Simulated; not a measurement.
# F, PBE: a self-consistent calculation at fixed positions

Program: an electronic-structure code (development build), plane waves with its own PAW datasets. The system is an isolated atom, molecule or cluster in a periodic box.

## Input

Lengths are in Å, energies in eV and positions fractional. Keys for the starting density, mixing and convergence are left out.

```yaml
crystal:
  lattice:
    - [10.333663, 0.0, 0.0]
    - [0.0, 10.333663, 0.0]
    - [0.0, 0.0, 10.333663]
  atoms:
    - { symbol: F, position: [0.5, 0.5, 0.5], spin: 2.0 }
kpoints:
  mp_grid: { grid: [1, 1, 1], shift: [0.0, 0.0, 0.0] }
magnetization:
  spin_polarized: true
scf:
  occupations: { method: fermi_dirac }
hamiltonian:
  pseudopotentials: { kind: paw }
  xc: pbe
basis:
  ecutwfc: 420
total_charge: 1
```

## Result

- Free energy: -788.8087 eV per cell, -788.8087 eV per atom (its zero depends on the PAW datasets)
- Energy extrapolated to zero smearing: -788.8072 eV per cell
- Valence electrons: 6
- k-points at the start of the run: 1 (the crystal's symmetry wasn't imposed)
- Spin: collinear
- Total spin moment of the cell: about 2.0 μB

Electrons near each atom are the smooth valence density's integral over a sphere (radii in Å: F 0.96). The spheres may overlap, only waves up to 11 Å⁻¹ are summed, and the values aren't ionic charges. The spin moments are the program's own, from other spheres that don't overlap.

| Atom | Electrons | Spin moment, μB |
|---|---|---|
| F 1 | 5.61 | 2.00 |

Long-wave Fourier components of the smooth valence density, as its integral over the cell times exp(-iG·r), in electrons:

| h k l | d, Å | Re | Im |
|---|---|---|---|
| 0 0 1 | 10.334 | -5.89 | 0.00 |
| 0 1 0 | 10.334 | -5.89 | 0.00 |
| 1 0 0 | 10.334 | -5.86 | 0.00 |
| 0 1 1 | 7.307 | 5.77 | 0.00 |
| 0 1 -1 | 7.307 | 5.77 | 0.00 |
| 1 0 1 | 7.307 | 5.75 | 0.00 |
| 1 0 -1 | 7.307 | 5.75 | 0.00 |
| 1 1 0 | 7.307 | 5.75 | 0.00 |
| 1 -1 0 | 7.307 | 5.75 | 0.00 |
| 1 1 1 | 5.966 | -5.64 | 0.00 |
| 1 1 -1 | 5.966 | -5.64 | 0.00 |
| 1 -1 1 | 5.966 | -5.64 | 0.00 |
| 1 -1 -1 | 5.966 | -5.64 | 0.00 |
| 0 0 2 | 5.167 | 5.56 | 0.00 |

This state isn't known to be the ground state.
